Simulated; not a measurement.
# TlS2Bi, r2SCAN: a self-consistent calculation at fixed positions

Program: an electronic-structure code (development build), plane waves with its own PAW datasets. The cell is a known structure type with other elements put in, then strained and with its atoms displaced. It was generated, and needn't be a real material.

## Input

Lengths are in Å, energies in eV and positions fractional. Keys for the starting density, mixing and convergence are left out.

```yaml
crystal:
  lattice:
    - [3.802609, 0.039016, 0.021124]
    - [-1.867516, 3.324547, -0.036169]
    - [-1.846416, 1.03411, 7.919741]
  atoms:
    - { symbol: Tl, position: [0.203134, 0.863755, 0.510976] }
    - { symbol: S, position: [0.374438, 0.604435, 0.175512] }
    - { symbol: Bi, position: [0.990942, 0.985961, 0.024082] }
    - { symbol: S, position: [0.593549, 0.383715, 0.809349] }
kpoints:
  mp_grid: { grid: [5, 5, 3], shift: [0.0, 0.0, 0.5] }
magnetization:
  spin_polarized: false
scf:
  occupations: { method: fermi_dirac, width: 0.0198 }
  lower_state_search: "off"
hamiltonian:
  pseudopotentials: { kind: paw }
  xc: r2scan
basis:
  ecutwfc: 500
```

## Result

- Free energy: -25681.9919 eV per cell, -6420.4980 eV per atom (its zero depends on the PAW datasets)
- Energy extrapolated to zero smearing: -25681.9919 eV per cell
- Valence electrons: 40
- k-points at the start of the run: 38
- Spin: not polarised

Electrons near each atom are the smooth valence density's integral over a sphere (radii in Å: Tl 1.40, S 1.32, Bi 1.40). The spheres may overlap, only waves up to 11 Å⁻¹ are summed, and the values aren't ionic charges.

| Atom | Electrons |
|---|---|
| Tl 1 | 11.14 |
| S 2 | 5.55 |
| Bi 3 | 12.88 |
| S 4 | 5.31 |

Long-wave Fourier components of the smooth valence density, as the integral over the cell of the density times exp(-iG·r), in electrons:

| h k l | d, Å | Re | Im |
|---|---|---|---|
| 0 0 1 | 7.938 | 6.02 | -0.93 |
| 0 0 2 | 3.969 | 13.0 | -4.57 |
| 0 1 0 | 3.318 | 8.82 | 6.38 |
| 1 0 0 | 3.303 | 6.06 | -7.30 |
| 1 -1 -1 | 3.238 | 7.00 | 7.54 |
| 1 0 -1 | 3.209 | 7.18 | 8.73 |
| 0 1 1 | 3.206 | 4.77 | -5.63 |
| 1 -1 0 | 3.173 | 5.51 | -6.38 |
| 0 1 -1 | 2.934 | -1.22 | -3.56 |
| 1 0 1 | 2.912 | 1.59 | 5.18 |
| 1 -1 -2 | 2.849 | 0.32 | -3.87 |
| 1 0 -2 | 2.729 | 13.6 | -3.19 |
| 1 -1 1 | 2.721 | 14.8 | 4.26 |
| 0 1 2 | 2.717 | 15.8 | 3.21 |

This state isn't known to be the ground state.
